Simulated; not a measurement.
# Sr2BeMgO6, a composed functional: a self-consistent calculation at fixed positions

Program: an electronic-structure code (development build), plane waves with its own PAW datasets. The cell is a known structure type with other elements put in, at an estimated volume, with no exact symmetry. It was generated, and needn't be a real material.

## Input

Lengths are in Å, energies in eV and positions fractional. Keys for the starting density, mixing and convergence are left out.

```yaml
crystal:
  lattice:
    - [-0.02043417, 5.36522744, -0.00152971]
    - [5.31073533, -0.02078886, -0.01944739]
    - [2.65715943, 2.67269634, -3.77387074]
  atoms:
    - { symbol: Sr, position: [0.23492, 0.744386, 0.498425] }
    - { symbol: Sr, position: [0.749277, 0.239938, 0.493279] }
    - { symbol: Be, position: [0.992591, 0.001081, 0.011465] }
    - { symbol: Mg, position: [0.51407, 0.51606, 0.976392] }
    - { symbol: O, position: [0.244433, 0.237045, 0.512849] }
    - { symbol: O, position: [0.744041, 0.757467, 0.498798] }
    - { symbol: O, position: [0.203888, 0.257435, 0.016972] }
    - { symbol: O, position: [0.780991, 0.733954, 0.993015] }
    - { symbol: O, position: [0.269903, 0.784991, 0.988909] }
    - { symbol: O, position: [0.7357, 0.206, 0.013221] }
kpoints:
  mp_grid: { grid: [4, 4, 5], shift: [0.0, 0.0, 0.5] }
magnetization:
  spin_polarized: false
scf:
  occupations: { method: gaussian, width: 0.0192 }
  lower_state_search: "off"
hamiltonian:
  pseudopotentials: { kind: paw }
  xc: { exchange: { slater: 0.39, rpw86: 0.61 }, correlation: lda }
basis:
  ecutwfc: 420
```

## Result

- Free energy: -12560.9101 eV per cell, -1256.0910 eV per atom (its zero depends on the PAW datasets)
- Energy extrapolated to zero smearing: -12560.9088 eV per cell
- Valence electrons: 68
- k-points at the start of the run: 42
- Spin: not polarised

Electrons near each atom are the smooth valence density's integral over a sphere (radii in Å: Sr 1.40, Be 1.31, Mg 1.40, O 0.95). The spheres may overlap, only waves up to 11 Å⁻¹ are summed, and the values aren't ionic charges.

| Atom | Electrons |
|---|---|
| Sr 1 | 8.14 |
| Sr 2 | 8.16 |
| Be 3 | 3.22 |
| Mg 4 | 10.82 |
| O 5 | 5.55 |
| O 6 | 5.65 |
| O 7 | 5.60 |
| O 8 | 5.60 |
| O 9 | 5.59 |
| O 10 | 5.60 |

Long-wave Fourier components of the smooth valence density, as its integral over the cell times exp(-iG·r), in electrons:

| h k l | d, Å | Re | Im |
|---|---|---|---|
| 1 0 1 | 4.370 | -5.68 | -0.55 |
| 1 0 0 | 4.368 | -5.21 | 0.98 |
| 0 1 1 | 4.353 | -7.59 | -0.47 |
| 0 1 0 | 4.325 | -4.49 | 0.92 |
| 1 -1 0 | 3.789 | 6.51 | 0.99 |
| 0 0 1 | 3.763 | 6.82 | 0.78 |
| 1 1 1 | 3.760 | 6.66 | -2.05 |
| 2 0 1 | 2.683 | 7.68 | 0.98 |
| 1 -1 -1 | 2.676 | 6.26 | -0.81 |
| 1 1 2 | 2.667 | 6.62 | 1.93 |
| 1 -1 1 | 2.664 | 6.79 | 1.79 |
| 0 2 1 | 2.655 | 7.69 | -0.01 |
| 1 1 0 | 2.653 | 6.32 | -1.45 |
| 2 -1 0 | 2.290 | -3.64 | 0.77 |

This state isn't known to be the ground state.
